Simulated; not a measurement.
# CrSe, r2SCAN0: a self-consistent calculation at fixed positions

Program: an electronic-structure code (development build), plane waves with its own PAW datasets. The cell is a known structure type with other elements put in, at an estimated volume. It was generated, and needn't be a real material.

## Input

Lengths are in Å, energies in eV and positions fractional. Keys for the starting density, mixing and convergence are left out.

```yaml
crystal:
  lattice:
    - [0.0, 2.63737, 2.63737]
    - [2.63737, 0.0, 2.63737]
    - [2.63737, 2.63737, 0.0]
  atoms:
    - { symbol: Cr, position: [0.0, 0.0, 0.0], spin: 3.0 }
    - { symbol: Se, position: [0.5, 0.5, 0.5] }
kpoints:
  mp_grid: { grid: [4, 4, 4], shift: [0, 0, 0] }
magnetization:
  spin_polarized: true
scf:
  occupations: { method: fermi_dirac }
hamiltonian:
  pseudopotentials: { kind: paw }
  xc: r2scan0
basis:
  ecutwfc: 500
```

## Result

The hybrid ran on the mesh above. Its free energy and density were then corrected to a 6×6×6 mesh, by adding the change that an r2SCAN run showed between the two meshes.

- Free energy: -8860.2389 eV per cell, -4430.1195 eV per atom (its zero depends on the PAW datasets)
- Valence electrons: 30
- Spin: collinear
- Total spin moment of the cell: about 4.0 μB

Electrons near each atom are the smooth valence density's integral over a sphere (radii in Å: Cr 1.40, Se 1.40). The spheres may overlap, only waves up to 11 Å⁻¹ are summed, and the values aren't ionic charges. The spin moments are the program's own, from other spheres that don't overlap.

| Atom | Electrons | Spin moment, μB |
|---|---|---|
| Cr 1 | 13.09 | 3.75 |
| Se 2 | 15.33 | -0.14 |

Long-wave Fourier components of the smooth valence density, as the integral over the cell of the density times exp(-iG·r), in electrons:

| h k l | d, Å | Re | Im |
|---|---|---|---|
| 0 0 1 | 3.045 | -1.55 | 0.00 |
| 0 1 0 | 3.045 | -1.55 | 0.00 |
| 1 0 0 | 3.045 | -1.55 | 0.00 |
| 1 1 1 | 3.045 | -1.55 | 0.00 |
| 0 1 1 | 2.637 | 18.6 | 0.00 |
| 1 0 1 | 2.637 | 18.5 | 0.00 |
| 1 1 0 | 2.637 | 18.6 | 0.00 |
| 0 1 -1 | 1.865 | 13.4 | 0.00 |
| 1 0 -1 | 1.865 | 13.5 | 0.00 |
| 1 1 2 | 1.865 | 13.4 | 0.00 |
| 1 2 1 | 1.865 | 13.5 | 0.00 |
| 1 -1 0 | 1.865 | 13.4 | 0.00 |
| 2 1 1 | 1.865 | 13.4 | 0.00 |
| 0 1 2 | 1.590 | -0.93 | 0.00 |

This state isn't known to be the ground state. The atoms' spin moments are those before the correction to the finer mesh.
